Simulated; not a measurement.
# Eu2As2Ni2, a composed functional: a self-consistent calculation at fixed positions

Program: an electronic-structure code (development build), plane waves with its own PAW datasets. The cell is a known structure type with other elements put in, at an estimated volume. It was generated, and needn't be a real material.

## Input

Lengths are in Å, energies in eV and positions fractional. Keys for the starting density, mixing and convergence are left out.

```yaml
crystal:
  lattice:
    - [2.170593, 3.759577, 0.0]
    - [-2.170593, 3.759577, 0.0]
    - [0.0, 0.0, 7.79318]
  atoms:
    - { symbol: Eu, position: [0.0, 0.0, 0.0] }
    - { symbol: Eu, position: [0.0, 0.0, 0.5] }
    - { symbol: As, position: [0.3333, 0.3334, 0.25] }
    - { symbol: As, position: [0.6666, 0.6667, 0.75] }
    - { symbol: Ni, position: [0.3333, 0.3334, 0.75] }
    - { symbol: Ni, position: [0.6666, 0.6667, 0.25] }
kpoints:
  mp_grid: { grid: [3, 3, 1], shift: [0, 0, 0] }
magnetization:
  spin_polarized: false
scf:
  occupations: { method: fermi_dirac }
hamiltonian:
  pseudopotentials: { kind: paw }
  xc: { exchange: pbe, correlation: pbe, exx: { coeff: 0.121 } }
basis:
  ecutwfc: 420
```

## Result

The hybrid ran on the mesh above. Its free energy and density were then corrected to a 5×5×3 mesh, by adding the change that a PBE run showed between the two meshes.

- Free energy: -38914.7971 eV per cell, -6485.7995 eV per atom (its zero depends on the PAW datasets)
- Valence electrons: 100
- k-points at the start of the run: 4
- Spin: not polarised

Electrons near each atom are the smooth valence density's integral over a sphere (radii in Å: Eu 1.40, As 1.40, Ni 1.38). The spheres may overlap, only waves up to 11 Å⁻¹ are summed, and the values aren't ionic charges.

| Atom | Electrons |
|---|---|
| Eu 1 | 14.65 |
| Eu 2 | 14.65 |
| As 3 | 14.17 |
| As 4 | 14.17 |
| Ni 5 | 17.60 |
| Ni 6 | 17.60 |

Long-wave Fourier components of the smooth valence density, as its integral over the cell times exp(-iG·r), in electrons:

| h k l | d, Å | Re | Im |
|---|---|---|---|
| 0 0 2 | 3.897 | -30.3 | 0.00 |
| 0 1 0 | 3.760 | -3.80 | 0.01 |
| 1 0 0 | 3.760 | -3.80 | -0.01 |
| 1 1 0 | 3.760 | -3.78 | 0.00 |
| 0 1 1 | 3.386 | 6.16 | 0.00 |
| 0 1 -1 | 3.386 | -6.16 | 0.00 |
| 1 0 1 | 3.386 | 6.16 | 0.00 |
| 1 0 -1 | 3.386 | -6.16 | 0.00 |
| 1 1 1 | 3.386 | -6.16 | 0.00 |
| 1 1 -1 | 3.386 | 6.16 | 0.00 |
| 0 1 2 | 2.706 | 39.5 | -0.01 |
| 0 1 -2 | 2.706 | 39.5 | -0.01 |
| 1 0 2 | 2.706 | 39.5 | 0.01 |
| 1 0 -2 | 2.706 | 39.5 | 0.01 |

This state isn't known to be the ground state.
